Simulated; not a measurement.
# Sc4Ga4Mn2Ir2, r2SCAN: a self-consistent calculation at fixed positions

Program: an electronic-structure code (development build), plane waves with its own PAW datasets. The cell is a stack of two films. It was generated, and needn't be a real material.

## Input

Lengths are in Å, energies in eV and positions fractional. Keys for the starting density, mixing and convergence are left out.

```yaml
crystal:
  lattice:
    - [3.99236, -0.007881, 0.009674]
    - [0.007541, -3.814582, -0.014195]
    - [0.037549, 0.057574, 15.460642]
  atoms:
    - { symbol: Sc, position: [0.973699, 0.864386, 0.089307] }
    - { symbol: Sc, position: [0.436589, 0.827234, 0.448243] }
    - { symbol: Sc, position: [0.920168, 0.336919, 0.285312] }
    - { symbol: Sc, position: [0.434729, 0.450163, 0.642173] }
    - { symbol: Ga, position: [0.468742, 0.819343, 0.233011] }
    - { symbol: Ga, position: [0.944998, 0.875285, 0.589972] }
    - { symbol: Ga, position: [0.397216, 0.275564, 0.107069] }
    - { symbol: Ga, position: [0.949133, 0.360411, 0.475198] }
    - { symbol: Mn, position: [0.301458, 0.880065, 0.79693] }
    - { symbol: Mn, position: [0.894929, 0.776063, 0.901305] }
    - { symbol: Ir, position: [0.3123, 0.314401, 0.920974] }
    - { symbol: Ir, position: [0.816182, 0.344007, 0.805706] }
kpoints:
  mp_grid: { grid: [5, 5, 2], shift: [0.5, 0.5, 0.0] }
magnetization:
  spin_polarized: false
scf:
  occupations: { method: fermi_dirac, width: 0.0267 }
  lower_state_search: "off"
hamiltonian:
  pseudopotentials: { kind: paw }
  xc: r2scan
basis:
  ecutwfc: 500
```

## Result

- Free energy: -55427.5667 eV per cell, -4618.9639 eV per atom (its zero depends on the PAW datasets)
- Energy extrapolated to zero smearing: -55427.5493 eV per cell
- Valence electrons: 160
- k-points at the start of the run: 26
- Spin: not polarised

Electrons near each atom are the smooth valence density's integral over a sphere (radii in Å: Sc 1.40, Ga 1.40, Mn 1.40, Ir 1.40). The spheres may overlap, only waves up to 11 Å⁻¹ are summed, and the values aren't ionic charges.

| Atom | Electrons |
|---|---|
| Sc 1 | 9.52 |
| Sc 2 | 9.41 |
| Sc 3 | 9.34 |
| Sc 4 | 9.43 |
| Ga 5 | 12.14 |
| Ga 6 | 12.19 |
| Ga 7 | 12.22 |
| Ga 8 | 12.29 |
| Mn 9 | 14.50 |
| Mn 10 | 14.95 |
| Ir 11 | 15.87 |
| Ir 12 | 16.04 |

Long-wave Fourier components of the smooth valence density, as its integral over the cell times exp(-iG·r), in electrons:

| h k l | d, Å | Re | Im |
|---|---|---|---|
| 0 0 1 | 15.460 | 14.4 | 19.2 |
| 0 0 2 | 7.730 | -1.82 | 14.1 |
| 0 0 3 | 5.153 | -34.7 | 12.7 |
| 1 0 0 | 3.992 | 7.38 | -6.80 |
| 1 0 1 | 3.870 | -5.51 | -0.35 |
| 0 0 4 | 3.865 | -10.4 | -7.88 |
| 1 0 -1 | 3.861 | -5.13 | -19.2 |
| 0 1 0 | 3.814 | -0.16 | 0.67 |
| 0 1 -1 | 3.710 | 4.62 | -2.19 |
| 0 1 1 | 3.697 | 1.93 | -8.17 |
| 1 0 2 | 3.554 | 10.1 | 6.85 |
| 1 0 -2 | 3.540 | 18.3 | -10.7 |
| 0 1 -2 | 3.431 | -4.39 | 2.89 |
| 0 1 2 | 3.411 | 0.36 | -9.68 |

This state isn't known to be the ground state.
